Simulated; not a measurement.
# Pr2O2Br2, PBE: a self-consistent calculation at fixed positions

Program: an electronic-structure code (development build), plane waves with its own PAW datasets. The cell is a known structure type with other elements put in, then strained and with its atoms displaced. It was generated, and needn't be a real material.

## Input

Lengths are in Å, energies in eV and positions fractional. Keys for the starting density, mixing and convergence are left out.

```yaml
crystal:
  lattice:
    - [4.245893, 0.090278, 0.102912]
    - [0.090278, 4.178699, 0.052412]
    - [0.173001, 0.088108, 6.874776]
  atoms:
    - { symbol: Pr, position: [0.986706, 0.493461, 0.180642] }
    - { symbol: Pr, position: [0.502148, 0.992624, 0.814735] }
    - { symbol: O, position: [0.997193, 0.010132, 0.000786] }
    - { symbol: O, position: [0.498876, 0.508513, 0.995371] }
    - { symbol: Br, position: [0.997068, 0.503417, 0.639512] }
    - { symbol: Br, position: [0.501303, 0.996511, 0.364174] }
kpoints:
  mp_grid: { grid: [4, 4, 3], shift: [0.5, 0.0, 0.0] }
magnetization:
  spin_polarized: false
scf:
  occupations: { method: fermi_dirac }
  lower_state_search: "off"
hamiltonian:
  pseudopotentials: { kind: paw }
  xc: pbe
basis:
  ecutwfc: 420
```

## Result

- Free energy: -20580.6231 eV per cell, -3430.1038 eV per atom (its zero depends on the PAW datasets)
- Energy extrapolated to zero smearing: -20580.1258 eV per cell
- Valence electrons: 52
- k-points at the start of the run: 24
- Spin: not polarised

Electrons near each atom are the smooth valence density's integral over a sphere (radii in Å: Pr 1.40, O 0.95, Br 1.40). The spheres may overlap, only waves up to 11 Å⁻¹ are summed, and the values aren't ionic charges.

| Atom | Electrons |
|---|---|
| Pr 1 | 10.36 |
| Pr 2 | 10.37 |
| O 3 | 5.63 |
| O 4 | 5.63 |
| Br 5 | 6.16 |
| Br 6 | 6.16 |

Long-wave Fourier components of the smooth valence density, as its integral over the cell times exp(-iG·r), in electrons:

| h k l | d, Å | Re | Im |
|---|---|---|---|
| 0 0 1 | 6.867 | 12.6 | 0.36 |
| 1 0 0 | 4.239 | -0.03 | 0.98 |
| 0 1 0 | 4.175 | 0.00 | 0.18 |
| 1 0 1 | 3.688 | 0.68 | -6.99 |
| 0 1 1 | 3.606 | -0.82 | 6.63 |
| 1 0 -1 | 3.531 | -0.17 | 7.25 |
| 0 1 -1 | 3.530 | 0.31 | -6.81 |
| 0 0 2 | 3.433 | -0.11 | 0.00 |
| 1 1 0 | 3.039 | -8.14 | -1.36 |
| 1 -1 0 | 2.914 | -7.32 | 0.70 |
| 1 1 1 | 2.834 | 7.47 | -0.77 |
| 1 0 2 | 2.734 | 0.41 | -12.6 |
| 1 1 -1 | 2.727 | 8.06 | -0.68 |
| 1 -1 1 | 2.699 | 7.18 | 0.66 |

This state isn't known to be the ground state.
